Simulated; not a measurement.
# Sb2Cu, HSE06: a self-consistent calculation at fixed positions

Program: an electronic-structure code (development build), plane waves with its own PAW datasets. The cell is a known structure type with other elements put in, then strained and with its atoms displaced. It was generated, and needn't be a real material.

## Input

Lengths are in Å, energies in eV and positions fractional. Keys for the starting density, mixing and convergence are left out.

```yaml
crystal:
  lattice:
    - [3.182815, -0.022436, -0.001358]
    - [-0.022436, 3.192194, -0.007855]
    - [-0.002801, -0.016207, 6.610779]
  atoms:
    - { symbol: Sb, position: [0.456548, 0.47934, 0.291911] }
    - { symbol: Sb, position: [0.507821, 0.42895, 0.701979] }
    - { symbol: Cu, position: [0.020185, 0.987242, 0.999109], spin: 1.0 }
kpoints:
  mp_grid: { grid: [3, 3, 2], shift: [0, 0, 0] }
magnetization:
  spin_polarized: true
scf:
  occupations: { method: fermi_dirac }
hamiltonian:
  pseudopotentials: { kind: paw }
  xc: hse06
basis:
  ecutwfc: 420
```

## Result

The hybrid ran on the mesh above. Its free energy and density were then corrected to a 6×6×3 mesh, by adding the change that a PBE run showed between the two meshes.

- Free energy: -19600.5909 eV per cell, -6533.5303 eV per atom (its zero depends on the PAW datasets)
- Valence electrons: 49
- k-points at the start of the run: 10
- Spin: collinear
- Total spin moment of the cell: about -0.3 μB

Electrons near each atom are the smooth valence density's integral over a sphere (radii in Å: Sb 1.40, Cu 1.40). The spheres may overlap, only waves up to 11 Å⁻¹ are summed, and the values aren't ionic charges. The spin moments are the program's own, from other spheres that don't overlap.

| Atom | Electrons | Spin moment, μB |
|---|---|---|
| Sb 1 | 13.08 | -0.07 |
| Sb 2 | 13.08 | -0.07 |
| Cu 3 | 18.29 | -0.03 |

Long-wave Fourier components of the smooth valence density, as its integral over the cell times exp(-iG·r), in electrons:

| h k l | d, Å | Re | Im |
|---|---|---|---|
| 0 0 1 | 6.611 | 10.5 | -0.04 |
| 0 0 2 | 3.305 | -0.89 | -0.45 |
| 0 1 0 | 3.192 | -2.65 | -4.03 |
| 1 0 0 | 3.183 | -3.34 | -3.95 |
| 0 1 -1 | 2.880 | 16.3 | 1.62 |
| 0 1 1 | 2.869 | 21.2 | 3.40 |
| 1 0 -1 | 2.869 | 21.4 | -1.23 |
| 1 0 1 | 2.867 | 16.2 | -1.48 |
| 0 1 -2 | 2.302 | 24.8 | 3.98 |
| 1 0 -2 | 2.294 | 22.7 | -1.00 |
| 1 0 2 | 2.292 | 24.9 | 0.40 |
| 0 1 2 | 2.291 | 22.3 | 4.42 |
| 1 -1 0 | 2.270 | 25.0 | -4.84 |
| 1 1 0 | 2.238 | 24.7 | 4.58 |

This state isn't known to be the ground state.
